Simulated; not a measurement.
# PdCoO2, a composed functional: a self-consistent calculation at fixed positions

Program: an electronic-structure code (development build), plane waves with its own PAW datasets. The cell is strained, with displaced atoms. It was generated, and needn't be a real material.

## Input

Lengths are in Å, energies in eV and positions fractional. Keys for the starting density, mixing and convergence are left out.

```yaml
crystal:
  lattice:
    - [1.399235, 2.439391, 0.007659]
    - [-1.41265, 2.447136, 0.010461]
    - [-0.001398, -1.606926, 5.903994]
  atoms:
    - { symbol: Pd, position: [0.014, 0.942573, 0.024337], spin: 1.0 }
    - { symbol: Co, position: [0.517687, 0.501913, 0.511235], spin: 3.0 }
    - { symbol: O, position: [0.142244, 0.05455, 0.348813], spin: 0.0 }
    - { symbol: O, position: [0.884317, 0.920266, 0.673327], spin: 0.0 }
kpoints:
  mp_grid: { grid: [7, 7, 3], shift: [0, 0, 0] }
magnetization:
  spin_polarized: true
scf:
  occupations: { method: fermi_dirac }
hamiltonian:
  pseudopotentials: { kind: paw }
  xc: { exchange: pbesol, correlation: pbesol, exx: { coeff: 0.327 } }
basis:
  ecutwfc: 420
```

## Result

- Free energy: -13162.2280 eV per cell, -3290.5570 eV per atom (its zero depends on the PAW datasets)
- Energy extrapolated to zero smearing: -13162.2269 eV per cell
- Valence electrons: 47
- k-points at the start of the run: 74
- Spin: collinear
- Total spin moment of the cell: about -0.2 μB

Electrons near each atom are the smooth valence density's integral over a sphere (radii in Å: Pd 1.40, Co 1.39, O 0.95). The spheres may overlap, only waves up to 11 Å⁻¹ are summed, and the values aren't ionic charges. The spin moments are the program's own, from other spheres that don't overlap.

| Atom | Electrons | Spin moment, μB |
|---|---|---|
| Pd 1 | 17.48 | -0.16 |
| Co 2 | 18.24 | 0.00 |
| O 3 | 5.87 | -0.01 |
| O 4 | 5.80 | 0.00 |

Long-wave Fourier components of the smooth valence density, as its integral over the cell times exp(-iG·r), in electrons:

| h k l | d, Å | Re | Im |
|---|---|---|---|
| 0 0 1 | 5.910 | -5.49 | -0.92 |
| 0 0 2 | 2.955 | 19.3 | -4.68 |
| 0 1 0 | 2.422 | 4.63 | 4.00 |
| 1 1 -1 | 2.418 | 2.28 | 4.77 |
| 1 0 0 | 2.409 | 3.54 | -0.04 |
| 1 1 0 | 2.360 | 22.0 | 1.12 |
| 0 1 -1 | 2.352 | 17.8 | 4.98 |
| 1 0 -1 | 2.344 | 21.7 | 0.13 |
| 0 1 1 | 2.144 | 12.6 | 0.77 |
| 1 0 1 | 2.134 | 11.4 | -2.79 |
| 1 1 -2 | 2.133 | 10.4 | 3.74 |
| 1 1 1 | 2.019 | -7.90 | 3.19 |
| 0 1 -2 | 2.007 | -8.18 | 2.38 |
| 1 0 -2 | 2.003 | -8.04 | 1.01 |

This state isn't known to be the ground state.
